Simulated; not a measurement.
# Cu3SbSe4, a composed functional: a self-consistent calculation at fixed positions

Program: an electronic-structure code (development build), plane waves with its own PAW datasets. The cell is strained, with displaced atoms. It was generated, and needn't be a real material.

## Input

Lengths are in Å, energies in eV and positions fractional. Keys for the starting density, mixing and convergence are left out.

```yaml
crystal:
  lattice:
    - [-0.026778, 5.746409, 0.013305]
    - [5.742089, -0.026778, 0.077423]
    - [2.780518, 2.84656, -5.709555]
  atoms:
    - { symbol: Cu, position: [0.510924, 0.523087, 0.983888] }
    - { symbol: Sb, position: [0.031369, 0.023257, 0.972282] }
    - { symbol: Se, position: [0.594665, 0.591737, 0.257808] }
    - { symbol: Se, position: [0.394813, 0.9161, 0.744912] }
    - { symbol: Se, position: [0.096648, 0.117484, 0.255153] }
    - { symbol: Se, position: [0.884679, 0.387523, 0.750092] }
    - { symbol: Cu, position: [0.770201, 0.25542, 0.496073] }
    - { symbol: Cu, position: [0.260756, 0.745554, 0.517938] }
kpoints:
  mp_grid: { grid: [4, 4, 3], shift: [0.0, 0.0, 0.0] }
magnetization:
  spin_polarized: false
scf:
  occupations: { method: tetrahedron }
  lower_state_search: "off"
hamiltonian:
  pseudopotentials: { kind: paw }
  xc: { exchange: { pbe: 0.12, rpbe: 0.88 }, correlation: pbe }
basis:
  ecutwfc: 420
```

## Result

- Free energy: -48279.0828 eV per cell, -6034.8853 eV per atom (its zero depends on the PAW datasets)
- Valence electrons: 136
- k-points at the start of the run: 26
- Spin: not polarised

Electrons near each atom are the smooth valence density's integral over a sphere (radii in Å: Cu 1.40, Sb 1.40, Se 1.40). The spheres may overlap, only waves up to 11 Å⁻¹ are summed, and the values aren't ionic charges.

| Atom | Electrons |
|---|---|
| Cu 1 | 18.46 |
| Sb 2 | 13.30 |
| Se 3 | 15.04 |
| Se 4 | 15.28 |
| Se 5 | 15.14 |
| Se 6 | 15.13 |
| Cu 7 | 18.55 |
| Cu 8 | 18.38 |

Long-wave Fourier components of the smooth valence density, as its integral over the cell times exp(-iG·r), in electrons:

| h k l | d, Å | Re | Im |
|---|---|---|---|
| 0 0 1 | 5.753 | -6.73 | 5.38 |
| 0 1 0 | 5.193 | -6.11 | -3.04 |
| 1 0 0 | 5.151 | -4.99 | -0.71 |
| 1 0 1 | 5.131 | -4.08 | -1.28 |
| 0 1 1 | 5.082 | -6.30 | 3.63 |
| 1 -1 0 | 4.080 | -5.46 | 3.25 |
| 1 1 1 | 4.042 | -5.41 | -11.9 |
| 1 -1 1 | 3.353 | 57.1 | -46.6 |
| 1 1 0 | 3.343 | 55.3 | -53.7 |
| 1 -1 -1 | 3.304 | 51.0 | 41.9 |
| 1 1 2 | 3.273 | 54.0 | 38.7 |
| 0 1 -1 | 3.229 | -3.13 | -1.67 |
| 1 0 -1 | 3.197 | -8.04 | -0.15 |
| 1 0 2 | 3.183 | -9.14 | -0.16 |

This state isn't known to be the ground state.
